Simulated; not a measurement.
# Cu2Si2La2, r2SCAN: a self-consistent calculation at fixed positions

Program: an electronic-structure code (development build), plane waves with its own PAW datasets. The cell is disordered. It was generated, and needn't be a real material.

## Input

Lengths are in Å, energies in eV and positions fractional. Keys for the starting density, mixing and convergence are left out.

```yaml
crystal:
  lattice:
    - [5.177957, 0.130789, 0.947356]
    - [-0.294488, 4.887058, -0.236826]
    - [-1.111669, 0.770224, 4.596762]
  atoms:
    - { symbol: Cu, position: [0.094729, 0.50953, 0.081725] }
    - { symbol: Cu, position: [0.775957, 0.82175, 0.209097] }
    - { symbol: Si, position: [0.185725, 0.985208, 0.079421] }
    - { symbol: Si, position: [0.533495, 0.263604, 0.07255] }
    - { symbol: La, position: [0.466391, 0.744195, 0.6977] }
    - { symbol: La, position: [0.880038, 0.270962, 0.597766] }
kpoints:
  mp_grid: { grid: [4, 4, 4], shift: [0.5, 0.0, 0.5] }
magnetization:
  spin_polarized: false
scf:
  occupations: { method: gaussian, width: 0.1429 }
  lower_state_search: "off"
hamiltonian:
  pseudopotentials: { kind: paw }
  xc: r2scan
basis:
  ecutwfc: 500
```

## Result

- Free energy: -27069.9126 eV per cell, -4511.6521 eV per atom (its zero depends on the PAW datasets)
- Energy extrapolated to zero smearing: -27069.8931 eV per cell
- Valence electrons: 68
- k-points at the start of the run: 32
- Spin: not polarised

Electrons near each atom are the smooth valence density's integral over a sphere (radii in Å: Cu 1.40, Si 1.40, La 1.40). The spheres may overlap, only waves up to 11 Å⁻¹ are summed, and the values aren't ionic charges.

| Atom | Electrons |
|---|---|
| Cu 1 | 18.73 |
| Cu 2 | 18.71 |
| Si 3 | 3.63 |
| Si 4 | 3.54 |
| La 5 | 8.39 |
| La 6 | 8.36 |

Long-wave Fourier components of the smooth valence density, as the integral over the cell of the density times exp(-iG·r), in electrons:

| h k l | d, Å | Re | Im |
|---|---|---|---|
| 1 0 0 | 5.255 | 13.6 | 9.07 |
| 0 1 0 | 4.858 | -8.43 | 14.1 |
| 0 0 1 | 4.747 | 15.5 | -16.2 |
| 1 -1 0 | 3.635 | -3.19 | 17.7 |
| 0 1 1 | 3.632 | 1.52 | 5.35 |
| 1 0 -1 | 3.607 | 0.47 | 3.68 |
| 1 1 0 | 3.504 | -19.5 | 9.54 |
| 1 0 1 | 3.444 | 18.6 | -18.0 |
| 0 1 -1 | 3.200 | -21.2 | 5.27 |
| 1 -1 -1 | 3.080 | -5.80 | 12.3 |
| 1 1 1 | 2.903 | 3.26 | 32.2 |
| 1 1 -1 | 2.742 | -30.4 | -5.40 |
| 1 -1 1 | 2.724 | -2.26 | -6.03 |
| 2 0 0 | 2.627 | -4.65 | -4.68 |

This state isn't known to be the ground state.
